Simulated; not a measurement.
# AuPd2LuB, a composed functional: a self-consistent calculation at fixed positions

Program: an electronic-structure code (development build), plane waves with its own PAW datasets. The cell is a crystal's, with a point defect. It was generated, and needn't be a real material.

## Input

Lengths are in Å, energies in eV and positions fractional. Keys for the starting density, mixing and convergence are left out.

```yaml
crystal:
  lattice:
    - [4.195486, -0.022078, -0.015216]
    - [-0.022078, 4.286698, -0.010679]
    - [-0.015216, -0.010679, 4.215493]
  atoms:
    - { symbol: Au, position: [0.042724, 0.487337, 0.50508] }
    - { symbol: Pd, position: [0.458408, 0.028928, 0.44921] }
    - { symbol: Pd, position: [0.495382, 0.509313, 0.991009] }
    - { symbol: Lu, position: [0.014056, 0.945229, 0.032042] }
    - { symbol: B, position: [0.52305, 0.479704, 0.489921] }
kpoints:
  mp_grid: { grid: [4, 4, 4], shift: [0.5, 0.0, 0.0] }
magnetization:
  spin_polarized: false
scf:
  occupations: { method: gaussian, width: 0.2456 }
  lower_state_search: "off"
hamiltonian:
  pseudopotentials: { kind: paw }
  xc: { exchange: { b88: 0.54, slater: 0.46 }, correlation: lyp }
basis:
  ecutwfc: 420
```

## Result

- Free energy: -41521.3504 eV per cell, -8304.2701 eV per atom (its zero depends on the PAW datasets)
- Energy extrapolated to zero smearing: -41521.3072 eV per cell
- Valence electrons: 83
- k-points at the start of the run: 32
- Spin: not polarised

Electrons near each atom are the smooth valence density's integral over a sphere (radii in Å: Au 1.40, Pd 1.40, Lu 1.40, B 1.15). The spheres may overlap, only waves up to 11 Å⁻¹ are summed, and the values aren't ionic charges.

| Atom | Electrons |
|---|---|
| Au 1 | 18.29 |
| Pd 2 | 17.69 |
| Pd 3 | 17.62 |
| Lu 4 | 23.00 |
| B 5 | 3.44 |

Long-wave Fourier components of the smooth valence density, as its integral over the cell times exp(-iG·r), in electrons:

| h k l | d, Å | Re | Im |
|---|---|---|---|
| 0 1 0 | 4.287 | 2.11 | 3.67 |
| 0 0 1 | 4.215 | 3.78 | -7.40 |
| 1 0 0 | 4.195 | 4.10 | -9.48 |
| 1 -1 0 | 3.014 | 6.98 | -7.67 |
| 0 1 -1 | 3.013 | 5.86 | 17.4 |
| 0 1 1 | 2.998 | 6.78 | 1.69 |
| 1 0 -1 | 2.984 | 6.98 | 4.01 |
| 1 1 0 | 2.983 | 6.49 | 5.21 |
| 1 0 1 | 2.963 | 4.70 | 3.76 |
| 1 -1 -1 | 2.454 | 41.8 | -4.53 |
| 1 -1 1 | 2.450 | 36.3 | -4.11 |
| 1 1 -1 | 2.445 | 40.6 | 2.08 |
| 1 1 1 | 2.425 | 41.2 | 2.64 |
| 0 2 0 | 2.143 | 34.4 | 6.06 |

This state isn't known to be the ground state.
